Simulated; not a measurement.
# H3LiAu, r2SCAN: a self-consistent calculation at fixed positions

Program: an electronic-structure code (development build), plane waves with its own PAW datasets. The cell is a known structure type with other elements put in, at an estimated volume. It was generated, and needn't be a real material.

## Input

Lengths are in Å, energies in eV and positions fractional. Keys for the starting density, mixing and convergence are left out.

```yaml
crystal:
  lattice:
    - [3.46599, 0.0, 0.0]
    - [0.0, 3.46599, 0.0]
    - [0.0, 0.0, 3.46599]
  atoms:
    - { symbol: H, position: [0.5, 0.0, 0.0] }
    - { symbol: H, position: [0.0, 0.5, 0.0] }
    - { symbol: H, position: [0.0, 0.0, 0.5] }
    - { symbol: Li, position: [0.0, 0.0, 0.0] }
    - { symbol: Au, position: [0.5, 0.5, 0.5] }
kpoints:
  mp_grid: { grid: [5, 5, 5], shift: [0.0, 0.0, 0.0] }
magnetization:
  spin_polarized: false
scf:
  occupations: { method: fermi_dirac, width: 0.0111 }
  lower_state_search: "off"
hamiltonian:
  pseudopotentials: { kind: paw }
  xc: r2scan
basis:
  ecutwfc: 500
```

## Result

- Free energy: -13412.9605 eV per cell, -2682.5921 eV per atom (its zero depends on the PAW datasets)
- Energy extrapolated to zero smearing: -13412.9585 eV per cell
- Valence electrons: 25
- k-points at the start of the run: 10
- Spin: not polarised

Electrons near each atom are the smooth valence density's integral over a sphere (radii in Å: H 0.66, Li 1.40, Au 1.40). The spheres may overlap, only waves up to 11 Å⁻¹ are summed, and the values aren't ionic charges.

| Atom | Electrons |
|---|---|
| H 1 | 0.60 |
| H 2 | 0.60 |
| H 3 | 0.60 |
| Li 4 | 3.47 |
| Au 5 | 17.53 |

Long-wave Fourier components of the smooth valence density, as its integral over the cell times exp(-iG·r), in electrons:

| h k l | d, Å | Re | Im |
|---|---|---|---|
| 0 0 1 | 3.466 | -10.3 | 0.00 |
| 0 1 0 | 3.466 | -10.3 | 0.00 |
| 1 0 0 | 3.466 | -10.3 | 0.00 |
| 0 1 1 | 2.451 | 10.6 | 0.00 |
| 0 1 -1 | 2.451 | 10.6 | 0.00 |
| 1 0 1 | 2.451 | 10.6 | 0.00 |
| 1 0 -1 | 2.451 | 10.6 | 0.00 |
| 1 1 0 | 2.451 | 10.6 | 0.00 |
| 1 -1 0 | 2.451 | 10.6 | 0.00 |
| 1 1 1 | 2.001 | -6.94 | 0.00 |
| 1 1 -1 | 2.001 | -6.94 | 0.00 |
| 1 -1 1 | 2.001 | -6.94 | 0.00 |
| 1 -1 -1 | 2.001 | -6.94 | 0.00 |
| 0 0 2 | 1.733 | 7.81 | 0.00 |

This state isn't known to be the ground state.
